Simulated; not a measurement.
# F2O2Cl2Pb4, r2SCAN: a self-consistent calculation at fixed positions

Program: an electronic-structure code (development build), plane waves with its own PAW datasets. The cell is disordered. It was generated, and needn't be a real material.

## Input

Lengths are in Å, energies in eV and positions fractional. Keys for the starting density, mixing and convergence are left out.

```yaml
crystal:
  lattice:
    - [6.190976, -0.589047, -0.152688]
    - [0.491762, 6.34222, 0.115773]
    - [0.202012, 2.069535, 5.957332]
  atoms:
    - { symbol: F, position: [0.414181, 0.330775, 0.6879] }
    - { symbol: F, position: [0.264315, 0.806592, 0.051285] }
    - { symbol: O, position: [0.51428, 0.808956, 0.81612] }
    - { symbol: O, position: [0.194176, 0.597742, 0.522309] }
    - { symbol: Cl, position: [0.96284, 0.55731, 0.213635] }
    - { symbol: Cl, position: [0.892725, 0.591243, 0.772484] }
    - { symbol: Pb, position: [0.532815, 0.356282, 0.103975] }
    - { symbol: Pb, position: [0.096973, 0.059114, 0.383662] }
    - { symbol: Pb, position: [0.880431, 0.052939, 0.880553] }
    - { symbol: Pb, position: [0.59239, 0.791225, 0.358828] }
kpoints:
  mp_grid: { grid: [3, 3, 3], shift: [0.0, 0.5, 0.0] }
magnetization:
  spin_polarized: false
scf:
  occupations: { method: fermi_dirac }
  lower_state_search: "off"
hamiltonian:
  pseudopotentials: { kind: paw }
  xc: r2scan
basis:
  ecutwfc: 500
```

## Result

- Free energy: -52598.3314 eV per cell, -5259.8331 eV per atom (its zero depends on the PAW datasets)
- Energy extrapolated to zero smearing: -52598.2005 eV per cell
- Valence electrons: 96
- k-points at the start of the run: 14
- Spin: not polarised

Electrons near each atom are the smooth valence density's integral over a sphere (radii in Å: F 0.96, O 0.95, Cl 1.28, Pb 1.40). The spheres may overlap, only waves up to 11 Å⁻¹ are summed, and the values aren't ionic charges.

| Atom | Electrons |
|---|---|
| F 1 | 6.58 |
| F 2 | 6.60 |
| O 3 | 5.29 |
| O 4 | 5.26 |
| Cl 5 | 6.12 |
| Cl 6 | 6.10 |
| Pb 7 | 11.72 |
| Pb 8 | 11.79 |
| Pb 9 | 11.75 |
| Pb 10 | 11.73 |

Long-wave Fourier components of the smooth valence density, as its integral over the cell times exp(-iG·r), in electrons:

| h k l | d, Å | Re | Im |
|---|---|---|---|
| 1 0 0 | 6.219 | -2.69 | 0.14 |
| 0 1 0 | 5.968 | 3.43 | 8.43 |
| 0 0 1 | 5.918 | 4.31 | -5.37 |
| 0 1 1 | 5.197 | 3.46 | -5.05 |
| 1 -1 0 | 4.329 | 9.48 | 2.59 |
| 1 0 -1 | 4.324 | -0.38 | 7.00 |
| 1 1 0 | 4.283 | 9.19 | -0.41 |
| 1 0 1 | 4.251 | -7.43 | 9.61 |
| 1 -1 -1 | 4.037 | -1.42 | -6.47 |
| 1 1 1 | 3.941 | 2.87 | 5.06 |
| 0 1 -1 | 3.621 | -2.71 | -3.16 |
| 0 2 1 | 3.136 | 0.93 | 11.2 |
| 1 1 -1 | 3.135 | 21.3 | 4.67 |
| 1 -1 1 | 3.124 | -11.6 | -5.97 |

This state isn't known to be the ground state.
